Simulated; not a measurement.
# Zr2F2Ge2, PBE: a self-consistent calculation at fixed positions

Program: an electronic-structure code (development build), plane waves with its own PAW datasets. The cell is a known structure type with other elements put in, at an estimated volume. It was generated, and needn't be a real material.

## Input

Lengths are in Å, energies in eV and positions fractional. Keys for the starting density, mixing and convergence are left out.

```yaml
crystal:
  lattice:
    - [3.399984, 0.0, 0.0]
    - [0.0, 3.399984, 0.0]
    - [0.0, 0.0, 7.634429]
  atoms:
    - { symbol: Zr, position: [0.0, 0.5, 0.244] }
    - { symbol: Zr, position: [0.5, 0.0, 0.756] }
    - { symbol: F, position: [0.0, 0.5, 0.623] }
    - { symbol: F, position: [0.5, 0.0, 0.377] }
    - { symbol: Ge, position: [0.0, 0.0, 0.0] }
    - { symbol: Ge, position: [0.5, 0.5, 0.0] }
kpoints:
  mp_grid: { grid: [5, 5, 3], shift: [0.5, 0.5, 0.0] }
magnetization:
  spin_polarized: false
scf:
  occupations: { method: fermi_dirac }
  lower_state_search: "off"
hamiltonian:
  pseudopotentials: { kind: paw }
  xc: pbe
basis:
  ecutwfc: 420
```

## Result

- Free energy: -18574.5103 eV per cell, -3095.7517 eV per atom (its zero depends on the PAW datasets)
- Energy extrapolated to zero smearing: -18574.4744 eV per cell
- Valence electrons: 66
- k-points at the start of the run: 12
- Spin: not polarised

Electrons near each atom are the smooth valence density's integral over a sphere (radii in Å: Zr 1.40, F 0.96, Ge 1.40). The spheres may overlap, only waves up to 11 Å⁻¹ are summed, and the values aren't ionic charges.

| Atom | Electrons |
|---|---|
| Zr 1 | 10.38 |
| Zr 2 | 10.38 |
| F 3 | 6.66 |
| F 4 | 6.66 |
| Ge 5 | 14.01 |
| Ge 6 | 14.01 |

Long-wave Fourier components of the smooth valence density, as its integral over the cell times exp(-iG·r), in electrons:

| h k l | d, Å | Re | Im |
|---|---|---|---|
| 0 0 1 | 7.634 | 17.5 | 0.00 |
| 0 0 2 | 3.817 | 7.25 | 0.00 |
| 0 1 1 | 3.106 | 0.00 | 4.68 |
| 0 1 -1 | 3.106 | 0.00 | -4.68 |
| 1 0 1 | 3.106 | 0.00 | -4.68 |
| 1 0 -1 | 3.106 | 0.00 | 4.68 |
| 0 0 3 | 2.545 | 22.6 | 0.00 |
| 0 1 2 | 2.539 | 0.00 | 10.8 |
| 0 1 -2 | 2.539 | 0.00 | -10.8 |
| 1 0 2 | 2.539 | 0.00 | -10.8 |
| 1 0 -2 | 2.539 | 0.00 | 10.8 |
| 1 1 0 | 2.404 | -1.42 | 0.00 |
| 1 -1 0 | 2.404 | -1.42 | 0.00 |
| 1 1 1 | 2.293 | 22.6 | 0.00 |

This state isn't known to be the ground state.
